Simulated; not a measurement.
# Ba2Cd2Sb2F2, HSE06: a self-consistent calculation at fixed positions

Program: an electronic-structure code (development build), plane waves with its own PAW datasets. The cell matches entry 7026685 of the Crystallography Open Database, at 1.048 times its volume per atom.

## Input

Lengths are in Å, energies in eV and positions fractional. Keys for the starting density, mixing and convergence are left out.

```yaml
crystal:
  lattice:
    - [4.650932, 0.0, 0.0]
    - [0.0, 4.650932, 0.0]
    - [0.0, 0.0, 9.892575]
  atoms:
    - { symbol: Ba, position: [0.25, 0.25, 0.35865] }
    - { symbol: Ba, position: [0.75, 0.75, 0.64135] }
    - { symbol: Cd, position: [0.25, 0.75, 0.0] }
    - { symbol: Cd, position: [0.75, 0.25, 0.0] }
    - { symbol: Sb, position: [0.25, 0.25, 0.81486] }
    - { symbol: Sb, position: [0.75, 0.75, 0.18514] }
    - { symbol: F, position: [0.25, 0.75, 0.5] }
    - { symbol: F, position: [0.75, 0.25, 0.5] }
kpoints:
  mp_grid: { grid: [3, 3, 1], shift: [0, 0, 0] }
magnetization:
  spin_polarized: false
scf:
  occupations: { method: fermi_dirac }
hamiltonian:
  pseudopotentials: { kind: paw }
  xc: hse06
basis:
  ecutwfc: 420
```

## Result

The hybrid ran on the mesh above. Its free energy and density were then corrected to a 4×4×2 mesh, by adding the change that a PBE run showed between the two meshes.

- Free energy: -43028.3413 eV per cell, -5378.5427 eV per atom (its zero depends on the PAW datasets)
- Valence electrons: 104
- k-points at the start of the run: 3
- Spin: not polarised

Electrons near each atom are the smooth valence density's integral over a sphere (radii in Å: Ba 1.40, Cd 1.40, Sb 1.40, F 0.96). The spheres may overlap, only waves up to 11 Å⁻¹ are summed, and the values aren't ionic charges.

| Atom | Electrons |
|---|---|
| Ba 1 | 7.31 |
| Ba 2 | 7.31 |
| Cd 3 | 18.67 |
| Cd 4 | 18.67 |
| Sb 5 | 13.19 |
| Sb 6 | 13.19 |
| F 7 | 6.73 |
| F 8 | 6.73 |

Long-wave Fourier components of the smooth valence density, as its integral over the cell times exp(-iG·r), in electrons:

| h k l | d, Å | Re | Im |
|---|---|---|---|
| 0 0 1 | 9.893 | 24.6 | 0.00 |
| 0 0 2 | 4.946 | 27.7 | 0.00 |
| 0 1 1 | 4.209 | 12.3 | 0.00 |
| 0 1 -1 | 4.209 | -12.3 | 0.00 |
| 1 0 1 | 4.209 | 12.3 | 0.00 |
| 1 0 -1 | 4.209 | -12.3 | 0.00 |
| 0 1 2 | 3.388 | 22.5 | 0.00 |
| 0 1 -2 | 3.388 | -22.5 | 0.00 |
| 1 0 2 | 3.388 | 22.5 | 0.00 |
| 1 0 -2 | 3.388 | -22.5 | 0.00 |
| 0 0 3 | 3.297 | 5.97 | 0.00 |
| 1 1 0 | 3.289 | 13.0 | 0.00 |
| 1 -1 0 | 3.289 | -13.0 | 0.00 |
| 1 1 1 | 3.121 | 13.6 | 0.00 |

This state isn't known to be the ground state.
